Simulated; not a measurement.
# S4K2Cr2, r2SCAN: a self-consistent calculation at fixed positions

Program: an electronic-structure code (development build), plane waves with its own PAW datasets. The cell matches entry 1538538 of the Crystallography Open Database, at 1.034 times its volume per atom.

## Input

Lengths are in Å, energies in eV and positions fractional. Keys for the starting density, mixing and convergence are left out.

```yaml
crystal:
  lattice:
    - [0.0, 2.11250156, 14.26631814]
    - [3.65894826, 0.0, 0.0]
    - [0.0, -2.11249145, 7.13315907]
  atoms:
    - { symbol: S, position: [0.276, 0.0, 0.276] }
    - { symbol: S, position: [0.776, 0.5, 0.276] }
    - { symbol: S, position: [0.224, 0.5, 0.724] }
    - { symbol: S, position: [0.724, 0.0, 0.724] }
    - { symbol: K, position: [0.0, 0.5, 0.5] }
    - { symbol: K, position: [0.5, 0.0, 0.5] }
    - { symbol: Cr, position: [0.0, 0.0, 0.0] }
    - { symbol: Cr, position: [0.5, 0.5, 0.0] }
kpoints:
  mp_grid: { grid: [3, 5, 6], shift: [0.0, 0.5, 0.0] }
magnetization:
  spin_polarized: true
scf:
  occupations: { method: fermi_dirac }
hamiltonian:
  pseudopotentials: { kind: paw }
  xc: r2scan
basis:
  ecutwfc: 500
```

## Result

- Free energy: -13483.7140 eV per cell, -1685.4643 eV per atom (its zero depends on the PAW datasets)
- Energy extrapolated to zero smearing: -13483.7140 eV per cell
- Valence electrons: 70
- k-points at the start of the run: 30
- Spin: collinear
- Total spin moment of the cell: about 6.0 μB

Electrons near each atom are the smooth valence density's integral over a sphere (radii in Å: S 1.32, K 1.40, Cr 1.40). The spheres may overlap, only waves up to 11 Å⁻¹ are summed, and the values aren't ionic charges. The spin moments are the program's own, from other spheres that don't overlap.

| Atom | Electrons | Spin moment, μB |
|---|---|---|
| S 1 | 5.44 | -0.07 |
| S 2 | 5.44 | -0.07 |
| S 3 | 5.44 | -0.07 |
| S 4 | 5.44 | -0.07 |
| K 5 | 7.87 | 0.00 |
| K 6 | 7.87 | 0.00 |
| Cr 7 | 13.26 | 2.83 |
| Cr 8 | 13.26 | 2.83 |

Long-wave Fourier components of the smooth valence density, as its integral over the cell times exp(-iG·r), in electrons:

| h k l | d, Å | Re | Im |
|---|---|---|---|
| 2 0 1 | 7.133 | 19.9 | 0.00 |
| 4 0 2 | 3.567 | 24.2 | 0.00 |
| 1 1 0 | 3.135 | 6.80 | 0.00 |
| 1 -1 0 | 3.135 | 6.80 | 0.00 |
| 0 0 1 | 3.135 | 6.80 | 0.00 |
| 2 0 0 | 3.038 | 18.6 | 0.00 |
| 1 1 1 | 3.038 | 18.6 | 0.00 |
| 1 -1 1 | 3.038 | 18.6 | 0.00 |
| 3 1 1 | 2.726 | 33.8 | 0.00 |
| 3 -1 1 | 2.726 | 33.8 | 0.00 |
| 2 0 2 | 2.726 | 33.8 | 0.00 |
| 4 0 1 | 2.547 | 2.64 | 0.00 |
| 3 1 2 | 2.547 | 2.64 | 0.00 |
| 3 -1 2 | 2.547 | 2.64 | 0.00 |

This state isn't known to be the ground state.
